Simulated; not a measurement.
# P2Os2Mn8, r2SCAN: a self-consistent calculation at fixed positions

Program: an electronic-structure code (development build), plane waves with its own PAW datasets. The cell is a known structure type with other elements put in, at an estimated volume. It was generated, and needn't be a real material.

## Input

Lengths are in Å, energies in eV and positions fractional. Keys for the starting density, mixing and convergence are left out.

```yaml
crystal:
  lattice:
    - [5.92948, 0.0, 0.0]
    - [0.0, 5.92948, 0.0]
    - [0.0, 0.0, 4.842053]
  atoms:
    - { symbol: P, position: [0.5, 0.5, 0.25] }
    - { symbol: P, position: [0.5, 0.5, 0.75] }
    - { symbol: Os, position: [0.0, 0.0, 0.25] }
    - { symbol: Os, position: [0.0, 0.0, 0.75] }
    - { symbol: Mn, position: [0.162, 0.662, 0.0] }
    - { symbol: Mn, position: [0.338, 0.162, 0.0] }
    - { symbol: Mn, position: [0.838, 0.338, 0.0] }
    - { symbol: Mn, position: [0.662, 0.838, 0.0] }
    - { symbol: Mn, position: [0.162, 0.338, 0.5] }
    - { symbol: Mn, position: [0.338, 0.838, 0.5] }
    - { symbol: Mn, position: [0.838, 0.662, 0.5] }
    - { symbol: Mn, position: [0.662, 0.162, 0.5] }
kpoints:
  mp_grid: { grid: [3, 3, 4], shift: [0.0, 0.0, 0.0] }
magnetization:
  spin_polarized: false
scf:
  occupations: { method: tetrahedron }
  lower_state_search: "off"
hamiltonian:
  pseudopotentials: { kind: paw }
  xc: r2scan
basis:
  ecutwfc: 500
```

## Result

- Free energy: -55536.0038 eV per cell, -4628.0003 eV per atom (its zero depends on the PAW datasets)
- Valence electrons: 162
- k-points at the start of the run: 9
- Spin: not polarised

Electrons near each atom are the smooth valence density's integral over a sphere (radii in Å: P 1.39, Os 1.40, Mn 1.40). The spheres may overlap, only waves up to 11 Å⁻¹ are summed, and the values aren't ionic charges.

| Atom | Electrons |
|---|---|
| P 1 | 4.95 |
| P 2 | 4.95 |
| Os 3 | 15.42 |
| Os 4 | 15.42 |
| Mn 5 | 14.54 |
| Mn 6 | 14.54 |
| Mn 7 | 14.54 |
| Mn 8 | 14.54 |
| Mn 9 | 14.54 |
| Mn 10 | 14.54 |
| Mn 11 | 14.54 |
| Mn 12 | 14.54 |

Long-wave Fourier components of the smooth valence density, as its integral over the cell times exp(-iG·r), in electrons:

| h k l | d, Å | Re | Im |
|---|---|---|---|
| 0 1 0 | 5.929 | 19.8 | 0.00 |
| 1 0 0 | 5.929 | 19.8 | 0.00 |
| 1 1 0 | 4.193 | 2.35 | 0.00 |
| 1 -1 0 | 4.193 | 2.35 | 0.00 |
| 0 2 0 | 2.965 | -15.8 | 0.00 |
| 2 0 0 | 2.965 | -15.8 | 0.00 |
| 1 2 0 | 2.652 | 13.1 | 0.00 |
| 1 -2 0 | 2.652 | 13.1 | 0.00 |
| 2 1 0 | 2.652 | 13.1 | 0.00 |
| 2 -1 0 | 2.652 | 13.1 | 0.00 |
| 0 0 2 | 2.421 | 55.3 | 0.00 |
| 1 2 1 | 2.326 | -52.3 | 0.00 |
| 1 2 -1 | 2.326 | -52.3 | 0.00 |
| 1 -2 1 | 2.326 | 52.3 | 0.00 |

This state isn't known to be the ground state.
